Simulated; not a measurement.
# O6Co2Ba2, PBE: a self-consistent calculation at fixed positions

Program: an electronic-structure code (development build), plane waves with its own PAW datasets. The cell is a slab in vacuum. It was generated, and needn't be a real material.

## Input

Lengths are in Å, energies in eV and positions fractional. Keys for the starting density, mixing and convergence are left out.

```yaml
crystal:
  lattice:
    - [5.534753, 0.0, 0.0]
    - [2.668468, 4.797705, 0.0]
    - [0.0, 0.0, 20.40800853]
  atoms:
    - { symbol: O, position: [0.288519, 0.861466, 0.46148428] }
    - { symbol: O, position: [0.866358, 0.83639, 0.45759598] }
    - { symbol: O, position: [0.856622, 0.303328, 0.46527397] }
    - { symbol: Co, position: [0.994394, 0.984286, 0.41650316] }
    - { symbol: Co, position: [0.019061, 0.968713, 0.51934054] }
    - { symbol: Ba, position: [0.353269, 0.319204, 0.46116227] }
    - { symbol: Ba, position: [0.687352, 0.654539, 0.57929122] }
    - { symbol: O, position: [0.715551, 0.139849, 0.57853718] }
    - { symbol: O, position: [0.155603, 0.139433, 0.57971923] }
    - { symbol: O, position: [0.160645, 0.688709, 0.58349684] }
kpoints:
  mp_grid: { grid: [4, 4, 1], shift: [0.0, 0.0, 0.0] }
magnetization:
  spin_polarized: true
  magnetic_field: -3.18
scf:
  occupations: { method: fermi_dirac }
hamiltonian:
  pseudopotentials: { kind: paw }
  xc: pbe
efield:
  axis: 3
  dipole_correction: true
basis:
  ecutwfc: 420
```

## Result

- Free energy: -25551.4629 eV per cell, -2555.1463 eV per atom (its zero depends on the PAW datasets)
- Energy extrapolated to zero smearing: -25551.3274 eV per cell
- Valence electrons: 90
- k-points at the start of the run: 10
- Spin: collinear
- Total spin moment of the cell: about -3.4 μB

Electrons near each atom are the smooth valence density's integral over a sphere (radii in Å: O 0.95, Co 1.39, Ba 1.40). The spheres may overlap, only waves up to 11 Å⁻¹ are summed, and the values aren't ionic charges. The spin moments are the program's own, from other spheres that don't overlap.

| Atom | Electrons | Spin moment, μB |
|---|---|---|
| O 1 | 5.78 | -0.06 |
| O 2 | 5.88 | -0.04 |
| O 3 | 5.63 | -0.07 |
| Co 4 | 18.95 | -0.67 |
| Co 5 | 18.59 | -0.76 |
| Ba 6 | 7.37 | -0.01 |
| Ba 7 | 7.36 | -0.01 |
| O 8 | 5.47 | -0.39 |
| O 9 | 5.44 | -0.39 |
| O 10 | 5.46 | -0.43 |

Long-wave Fourier components of the smooth valence density, as its integral over the cell times exp(-iG·r), in electrons:

| h k l | d, Å | Re | Im |
|---|---|---|---|
| 0 0 1 | 20.408 | -82.4 | 0.37 |
| 0 0 2 | 10.204 | 61.9 | 0.07 |
| 0 0 3 | 6.803 | -34.8 | -1.68 |
| 0 0 4 | 5.102 | 8.67 | 4.14 |
| 1 0 0 | 4.837 | 33.7 | -1.22 |
| 0 1 0 | 4.798 | 32.4 | 4.12 |
| 1 1 0 | 4.751 | 32.5 | 3.07 |
| 1 0 1 | 4.707 | -31.7 | -3.48 |
| 1 0 -1 | 4.707 | -30.5 | 6.18 |
| 0 1 1 | 4.670 | -30.6 | -9.03 |
| 0 1 -1 | 4.670 | -29.3 | 1.80 |
| 1 1 1 | 4.628 | -28.0 | -7.71 |
| 1 1 -1 | 4.628 | -32.1 | 2.13 |
| 1 0 2 | 4.371 | 24.9 | 6.23 |

This state isn't known to be the ground state.
